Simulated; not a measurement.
# PdTb, PBE: a self-consistent calculation at fixed positions

Program: an electronic-structure code (development build), plane waves with its own PAW datasets. The cell is a known structure type with other elements put in, at an estimated volume. It was generated, and needn't be a real material.

## Input

Lengths are in Å, energies in eV and positions fractional. Keys for the starting density, mixing and convergence are left out.

```yaml
crystal:
  lattice:
    - [3.433487, 0.0, 0.0]
    - [0.0, 3.433487, 0.0]
    - [0.0, 0.0, 3.433487]
  atoms:
    - { symbol: Pd, position: [0.0, 0.0, 0.0] }
    - { symbol: Tb, position: [0.5, 0.5, 0.5] }
kpoints:
  mp_grid: { grid: [5, 5, 5], shift: [0.5, 0.5, 0.5] }
magnetization:
  spin_polarized: false
scf:
  occupations: { method: gaussian, width: 0.043 }
  lower_state_search: "off"
hamiltonian:
  pseudopotentials: { kind: paw }
  xc: pbe
basis:
  ecutwfc: 420
```

## Result

- Free energy: -16912.5128 eV per cell, -8456.2564 eV per atom (its zero depends on the PAW datasets)
- Energy extrapolated to zero smearing: -16912.4889 eV per cell
- Valence electrons: 37
- k-points at the start of the run: 10
- Spin: not polarised

Electrons near each atom are the smooth valence density's integral over a sphere (radii in Å: Pd 1.40, Tb 1.40). The spheres may overlap, only waves up to 11 Å⁻¹ are summed, and the values aren't ionic charges.

| Atom | Electrons |
|---|---|
| Pd 1 | 17.35 |
| Tb 2 | 17.00 |

Long-wave Fourier components of the smooth valence density, as the integral over the cell of the density times exp(-iG·r), in electrons:

| h k l | d, Å | Re | Im |
|---|---|---|---|
| 0 0 1 | 3.433 | 0.07 | 0.00 |
| 0 1 0 | 3.433 | 0.07 | 0.00 |
| 1 0 0 | 3.433 | 0.07 | 0.00 |
| 0 1 1 | 2.428 | 19.2 | 0.00 |
| 0 1 -1 | 2.428 | 19.2 | 0.00 |
| 1 0 1 | 2.428 | 19.2 | 0.00 |
| 1 0 -1 | 2.428 | 19.2 | 0.00 |
| 1 1 0 | 2.428 | 19.2 | 0.00 |
| 1 -1 0 | 2.428 | 19.2 | 0.00 |
| 1 1 1 | 1.982 | -0.43 | 0.00 |
| 1 1 -1 | 1.982 | -0.43 | 0.00 |
| 1 -1 1 | 1.982 | -0.43 | 0.00 |
| 1 -1 -1 | 1.982 | -0.43 | 0.00 |
| 0 0 2 | 1.717 | 11.7 | 0.00 |

A later search on this cell and these settings reached a state 31 meV per atom lower, so the state above isn't the ground state. Spin polarisation was switched off, and a magnetic state may lie much lower.
